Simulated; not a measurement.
# Lu2V2O8, PBE: a self-consistent calculation at fixed positions

Program: an electronic-structure code (development build), plane waves with its own PAW datasets. The cell matches entry 9013527 of the Crystallography Open Database, at 1.018 times its volume per atom.

## Input

Lengths are in Å, energies in eV and positions fractional. Keys for the starting density, mixing and convergence are left out.

```yaml
crystal:
  lattice:
    - [-3.54344426, 3.54344426, 3.1660851]
    - [3.54344426, -3.54344426, 3.1660851]
    - [3.54344426, 3.54344426, -3.1660851]
  atoms:
    - { symbol: Lu, position: [0.875, 0.125, 0.75] }
    - { symbol: Lu, position: [0.125, 0.875, 0.25] }
    - { symbol: V, position: [0.625, 0.375, 0.25] }
    - { symbol: V, position: [0.375, 0.625, 0.75] }
    - { symbol: O, position: [0.6467, 0.2088, 0.4379] }
    - { symbol: O, position: [0.2088, 0.2709, 0.5621] }
    - { symbol: O, position: [0.2709, 0.2088, 0.0621] }
    - { symbol: O, position: [0.2088, 0.6467, 0.9379] }
    - { symbol: O, position: [0.3533, 0.7912, 0.5621] }
    - { symbol: O, position: [0.7912, 0.3533, 0.0621] }
    - { symbol: O, position: [0.7291, 0.7912, 0.9379] }
    - { symbol: O, position: [0.7912, 0.7291, 0.4379] }
kpoints:
  mp_grid: { grid: [4, 4, 4], shift: [0.0, 0.0, 0.0] }
magnetization:
  spin_polarized: true
scf:
  occupations: { method: fermi_dirac }
hamiltonian:
  pseudopotentials: { kind: paw }
  xc: pbe
basis:
  ecutwfc: 420
```

## Result

- Free energy: -39845.0744 eV per cell, -3320.4229 eV per atom (its zero depends on the PAW datasets)
- Energy extrapolated to zero smearing: -39845.0744 eV per cell
- Valence electrons: 124
- k-points at the start of the run: 13
- Spin: collinear, with every site's spin moment under 0.01 μB

Electrons near each atom are the smooth valence density's integral over a sphere (radii in Å: Lu 1.40, V 1.40, O 0.95). The spheres may overlap, only waves up to 11 Å⁻¹ are summed, and the values aren't ionic charges.

| Atom | Electrons |
|---|---|
| Lu 1 | 22.84 |
| Lu 2 | 22.84 |
| V 3 | 15.05 |
| V 4 | 15.05 |
| O 5 | 5.75 |
| O 6 | 5.75 |
| O 7 | 5.75 |
| O 8 | 5.75 |
| O 9 | 5.75 |
| O 10 | 5.75 |
| O 11 | 5.75 |
| O 12 | 5.75 |

Long-wave Fourier components of the smooth valence density, as its integral over the cell times exp(-iG·r), in electrons:

| h k l | d, Å | Re | Im |
|---|---|---|---|
| 0 1 0 | 4.722 | 12.3 | 0.00 |
| 0 1 -1 | 4.722 | -12.3 | 0.00 |
| 1 0 0 | 4.722 | 12.3 | 0.00 |
| 1 0 -1 | 4.722 | 12.3 | 0.00 |
| 1 -1 1 | 3.543 | -61.0 | 0.00 |
| 1 -1 -1 | 3.543 | 61.0 | 0.00 |
| 0 1 1 | 2.834 | 2.88 | 0.00 |
| 0 1 -2 | 2.834 | -2.88 | 0.00 |
| 1 0 1 | 2.834 | -2.88 | 0.00 |
| 1 0 -2 | 2.834 | -2.88 | 0.00 |
| 1 -2 0 | 2.834 | -2.88 | 0.00 |
| 1 -2 1 | 2.834 | -2.88 | 0.00 |
| 2 -1 0 | 2.834 | -2.88 | 0.00 |
| 2 -1 -1 | 2.834 | 2.88 | 0.00 |

This state isn't known to be the ground state.
